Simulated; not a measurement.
# H2Cr, a composed functional: a self-consistent calculation at fixed positions

Program: an electronic-structure code (development build), plane waves with its own PAW datasets. The cell matches entry 4124683 of the Crystallography Open Database, at 1.025 times its volume per atom.

## Input

Lengths are in Å, energies in eV and positions fractional. Keys for the starting density, mixing and convergence are left out.

```yaml
crystal:
  lattice:
    - [0.0, 1.946134, 1.946134]
    - [1.946134, 0.0, 1.946134]
    - [1.946134, 1.946134, 0.0]
  atoms:
    - { symbol: H, position: [0.25, 0.25, 0.25] }
    - { symbol: H, position: [0.75, 0.75, 0.75] }
    - { symbol: Cr, position: [0.0, 0.0, 0.0] }
kpoints:
  mp_grid: { grid: [5, 5, 5], shift: [0, 0, 0] }
magnetization:
  spin_polarized: false
scf:
  occupations: { method: methfessel_paxton, width: 0.2261 }
hamiltonian:
  pseudopotentials: { kind: paw }
  xc: { exchange: pbe, correlation: pbe, exx: { coeff: 0.41 } }
basis:
  ecutwfc: 420
```

## Result

The hybrid ran on the mesh above. Its free energy and density were then corrected to a 8×8×8 mesh, by adding the change that a PBE run showed between the two meshes.

- Free energy: -3407.0479 eV per cell, -1135.6826 eV per atom (its zero depends on the PAW datasets)
- Valence electrons: 16
- k-points at the start of the run: 10
- Spin: not polarised

Electrons near each atom are the smooth valence density's integral over a sphere (radii in Å: H 0.66, Cr 1.40). The spheres may overlap, only waves up to 11 Å⁻¹ are summed, and the values aren't ionic charges.

| Atom | Electrons |
|---|---|
| H 1 | 0.87 |
| H 2 | 0.87 |
| Cr 3 | 14.57 |

Long-wave Fourier components of the smooth valence density, as its integral over the cell times exp(-iG·r), in electrons:

| h k l | d, Å | Re | Im |
|---|---|---|---|
| 0 0 1 | 2.247 | 7.41 | 0.00 |
| 0 1 0 | 2.247 | 7.41 | 0.00 |
| 1 0 0 | 2.247 | 7.41 | 0.00 |
| 1 1 1 | 2.247 | 7.41 | 0.00 |
| 0 1 1 | 1.946 | 5.57 | 0.00 |
| 1 0 1 | 1.946 | 5.57 | 0.00 |
| 1 1 0 | 1.946 | 5.57 | 0.00 |
| 0 1 -1 | 1.376 | 4.29 | 0.00 |
| 1 0 -1 | 1.376 | 4.29 | 0.00 |
| 1 1 2 | 1.376 | 4.29 | 0.00 |
| 1 2 1 | 1.376 | 4.29 | 0.00 |
| 1 -1 0 | 1.376 | 4.29 | 0.00 |
| 2 1 1 | 1.376 | 4.29 | 0.00 |
| 0 1 2 | 1.174 | 2.72 | 0.00 |

This state isn't known to be the ground state.
